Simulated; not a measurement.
# Ba4Zn2P4, r2SCAN: a self-consistent calculation at fixed positions

Program: an electronic-structure code (development build), plane waves with its own PAW datasets. The cell is strained, with displaced atoms. It was generated, and needn't be a real material.

## Input

Lengths are in Å, energies in eV and positions fractional. Keys for the starting density, mixing and convergence are left out.

```yaml
crystal:
  lattice:
    - [0.054357, 0.012365, 6.40728]
    - [6.791652, 0.017697, 0.057516]
    - [3.385815, 6.59102, -3.16219]
  atoms:
    - { symbol: Ba, position: [0.35954, 0.840554, 0.716565] }
    - { symbol: Ba, position: [0.646285, 0.166671, 0.279478] }
    - { symbol: Ba, position: [0.125446, 0.55313, 0.280409] }
    - { symbol: Ba, position: [0.865035, 0.448696, 0.722484] }
    - { symbol: Zn, position: [0.256756, 0.995318, 0.992707] }
    - { symbol: Zn, position: [0.74828, 0.003548, 0.998455] }
    - { symbol: P, position: [0.09462, 0.091574, 0.210568] }
    - { symbol: P, position: [0.889324, 0.904535, 0.790221] }
    - { symbol: P, position: [0.393173, 0.302776, 0.784608] }
    - { symbol: P, position: [0.602753, 0.689703, 0.211379] }
kpoints:
  mp_grid: { grid: [3, 3, 3], shift: [0.0, 0.5, 0.5] }
magnetization:
  spin_polarized: false
scf:
  occupations: { method: fermi_dirac }
  lower_state_search: "off"
hamiltonian:
  pseudopotentials: { kind: paw }
  xc: r2scan
basis:
  ecutwfc: 500
```

## Result

- Free energy: -33556.7916 eV per cell, -3355.6792 eV per atom (its zero depends on the PAW datasets)
- Energy extrapolated to zero smearing: -33556.7905 eV per cell
- Valence electrons: 84
- k-points at the start of the run: 14
- Spin: not polarised

Electrons near each atom are the smooth valence density's integral over a sphere (radii in Å: Ba 1.40, Zn 1.40, P 1.39). The spheres may overlap, only waves up to 11 Å⁻¹ are summed, and the values aren't ionic charges.

| Atom | Electrons |
|---|---|
| Ba 1 | 7.38 |
| Ba 2 | 7.37 |
| Ba 3 | 7.38 |
| Ba 4 | 7.37 |
| Zn 5 | 11.34 |
| Zn 6 | 11.40 |
| P 7 | 4.47 |
| P 8 | 4.49 |
| P 9 | 4.50 |
| P 10 | 4.49 |

Long-wave Fourier components of the smooth valence density, as its integral over the cell times exp(-iG·r), in electrons:

| h k l | d, Å | Re | Im |
|---|---|---|---|
| 0 0 1 | 6.588 | 20.3 | 0.60 |
| 0 1 1 | 6.049 | 19.1 | 0.94 |
| 0 1 0 | 6.024 | 19.3 | 0.00 |
| 1 0 0 | 5.770 | 0.39 | 0.71 |
| 1 0 -1 | 5.753 | -1.67 | 0.99 |
| 1 1 0 | 4.700 | -0.57 | -0.22 |
| 1 -1 -1 | 4.621 | -1.40 | 0.02 |
| 1 1 1 | 3.838 | 7.81 | -0.68 |
| 1 1 -1 | 3.815 | -7.53 | 0.76 |
| 1 -1 -2 | 3.785 | 6.02 | 0.46 |
| 1 -1 0 | 3.782 | -8.77 | -0.16 |
| 0 1 2 | 3.697 | 22.7 | 1.07 |
| 0 1 -1 | 3.679 | 22.5 | -0.70 |
| 1 0 1 | 3.629 | 0.49 | -0.26 |

This state isn't known to be the ground state.
